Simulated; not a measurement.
# In2ZnTe4, a composed functional: a self-consistent calculation at fixed positions

Program: an electronic-structure code (development build), plane waves with its own PAW datasets. The cell is a known structure type with other elements put in, at an estimated volume, with no exact symmetry. It was generated, and needn't be a real material.

## Input

Lengths are in Å, energies in eV and positions fractional. Keys for the starting density, mixing and convergence are left out.

```yaml
crystal:
  lattice:
    - [-0.01105301, 6.10311555, -0.0062743]
    - [6.0985098, -0.01105301, -0.00042289]
    - [3.04415928, 3.05242104, -6.21569909]
  atoms:
    - { symbol: In, position: [0.483508, 0.477214, 0.999512] }
    - { symbol: Zn, position: [0.011913, 0.98903, 0.998325] }
    - { symbol: In, position: [0.731679, 0.252927, 0.512592] }
    - { symbol: Te, position: [0.383923, 0.395803, 0.747662] }
    - { symbol: Te, position: [0.615551, 0.108477, 0.262578] }
    - { symbol: Te, position: [0.884322, 0.889965, 0.742057] }
    - { symbol: Te, position: [0.124226, 0.61609, 0.247374] }
kpoints:
  mp_grid: { grid: [4, 4, 3], shift: [0.5, 0.0, 0.5] }
magnetization:
  spin_polarized: false
scf:
  occupations: { method: fermi_dirac }
  lower_state_search: "off"
hamiltonian:
  pseudopotentials: { kind: paw }
  xc:
    exchange: { pbe: { weight: 1.0, kappa: 1.032, mu: 0.1153 } }
    correlation: pbe
basis:
  ecutwfc: 420
```

## Result

- Free energy: -41832.6208 eV per cell, -5976.0887 eV per atom (its zero depends on the PAW datasets)
- Energy extrapolated to zero smearing: -41832.6208 eV per cell
- Valence electrons: 102
- k-points at the start of the run: 24
- Spin: not polarised

Electrons near each atom are the smooth valence density's integral over a sphere (radii in Å: In 1.40, Zn 1.40, Te 1.40). The spheres may overlap, only waves up to 11 Å⁻¹ are summed, and the values aren't ionic charges.

| Atom | Electrons |
|---|---|
| In 1 | 11.70 |
| Zn 2 | 11.17 |
| In 3 | 11.68 |
| Te 4 | 14.32 |
| Te 5 | 14.16 |
| Te 6 | 14.18 |
| Te 7 | 14.23 |

Long-wave Fourier components of the smooth valence density, as its integral over the cell times exp(-iG·r), in electrons:

| h k l | d, Å | Re | Im |
|---|---|---|---|
| 0 0 1 | 6.212 | 9.07 | 1.03 |
| 1 0 1 | 5.482 | 0.34 | -13.1 |
| 0 1 1 | 5.475 | -0.24 | 9.66 |
| 0 1 0 | 5.474 | -0.11 | -10.5 |
| 1 0 0 | 5.473 | -1.78 | 8.12 |
| 1 -1 0 | 4.322 | 9.66 | -0.59 |
| 1 1 1 | 4.306 | 9.54 | 7.49 |
| 1 -1 1 | 3.550 | 26.0 | 41.7 |
| 1 -1 -1 | 3.546 | 26.1 | -42.8 |
| 1 1 2 | 3.542 | 24.7 | -40.9 |
| 1 1 0 | 3.537 | 27.2 | 45.2 |
| 1 0 2 | 3.430 | 0.53 | 5.35 |
| 0 1 2 | 3.426 | 1.06 | -8.28 |
| 0 1 -1 | 3.426 | -0.99 | 8.51 |

This state isn't known to be the ground state.
